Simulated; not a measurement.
# Cu2Se2Fe2O2, r2SCAN: a self-consistent calculation at fixed positions

Program: an electronic-structure code (development build), plane waves with its own PAW datasets. The cell is a known structure type with other elements put in, then strained and with its atoms displaced. It was generated, and needn't be a real material.

## Input

Lengths are in Å, energies in eV and positions fractional. Keys for the starting density, mixing and convergence are left out.

```yaml
crystal:
  lattice:
    - [3.844475, -0.015143, -0.003274]
    - [-0.015143, 3.882712, -0.029067]
    - [-0.007405, -0.065749, 8.627495]
  atoms:
    - { symbol: Cu, position: [0.723946, 0.222245, 0.483354] }
    - { symbol: Cu, position: [0.19873, 0.733589, 0.496392] }
    - { symbol: Se, position: [0.241704, 0.263863, 0.339381] }
    - { symbol: Se, position: [0.756367, 0.783102, 0.652657] }
    - { symbol: Fe, position: [0.281885, 0.759401, 0.004188] }
    - { symbol: Fe, position: [0.721596, 0.251809, 0.005074] }
    - { symbol: O, position: [0.254617, 0.226516, 0.921538] }
    - { symbol: O, position: [0.764767, 0.766387, 0.07766] }
kpoints:
  mp_grid: { grid: [5, 5, 2], shift: [0.5, 0.5, 0.0] }
magnetization:
  spin_polarized: true
scf:
  occupations: { method: fermi_dirac }
hamiltonian:
  pseudopotentials: { kind: paw }
  xc: r2scan
basis:
  ecutwfc: 500
```

## Result

- Free energy: -34326.5860 eV per cell, -4290.8232 eV per atom (its zero depends on the PAW datasets)
- Energy extrapolated to zero smearing: -34326.5099 eV per cell
- Valence electrons: 114
- k-points at the start of the run: 26
- Spin: collinear
- Total spin moment of the cell: about 8.7 μB

Electrons near each atom are the smooth valence density's integral over a sphere (radii in Å: Cu 1.40, Se 1.40, Fe 1.40, O 0.95). The spheres may overlap, only waves up to 11 Å⁻¹ are summed, and the values aren't ionic charges. The spin moments are the program's own, from other spheres that don't overlap.

| Atom | Electrons | Spin moment, μB |
|---|---|---|
| Cu 1 | 18.94 | 0.04 |
| Cu 2 | 18.97 | 0.04 |
| Se 3 | 15.29 | 0.05 |
| Se 4 | 15.26 | 0.04 |
| Fe 5 | 15.56 | 3.47 |
| Fe 6 | 15.51 | 3.45 |
| O 7 | 5.69 | 0.37 |
| O 8 | 5.72 | 0.35 |

Long-wave Fourier components of the smooth valence density, as its integral over the cell times exp(-iG·r), in electrons:

| h k l | d, Å | Re | Im |
|---|---|---|---|
| 0 0 1 | 8.627 | -12.7 | -3.59 |
| 0 0 2 | 4.313 | 54.5 | 2.15 |
| 0 1 0 | 3.882 | 4.52 | -0.07 |
| 1 0 0 | 3.844 | -0.85 | 0.64 |
| 0 1 -1 | 3.561 | 16.1 | -3.35 |
| 0 1 1 | 3.520 | -16.6 | 2.14 |
| 1 0 -1 | 3.514 | 6.50 | -0.85 |
| 1 0 1 | 3.509 | -21.2 | -1.11 |
| 0 1 -2 | 2.908 | -27.0 | 3.84 |
| 0 0 3 | 2.876 | 15.8 | -5.76 |
| 1 0 -2 | 2.873 | -26.6 | 1.68 |
| 1 0 2 | 2.867 | 22.3 | 0.92 |
| 0 1 2 | 2.864 | 30.3 | -0.78 |
| 1 -1 0 | 2.743 | -19.9 | -0.97 |

This state isn't known to be the ground state.
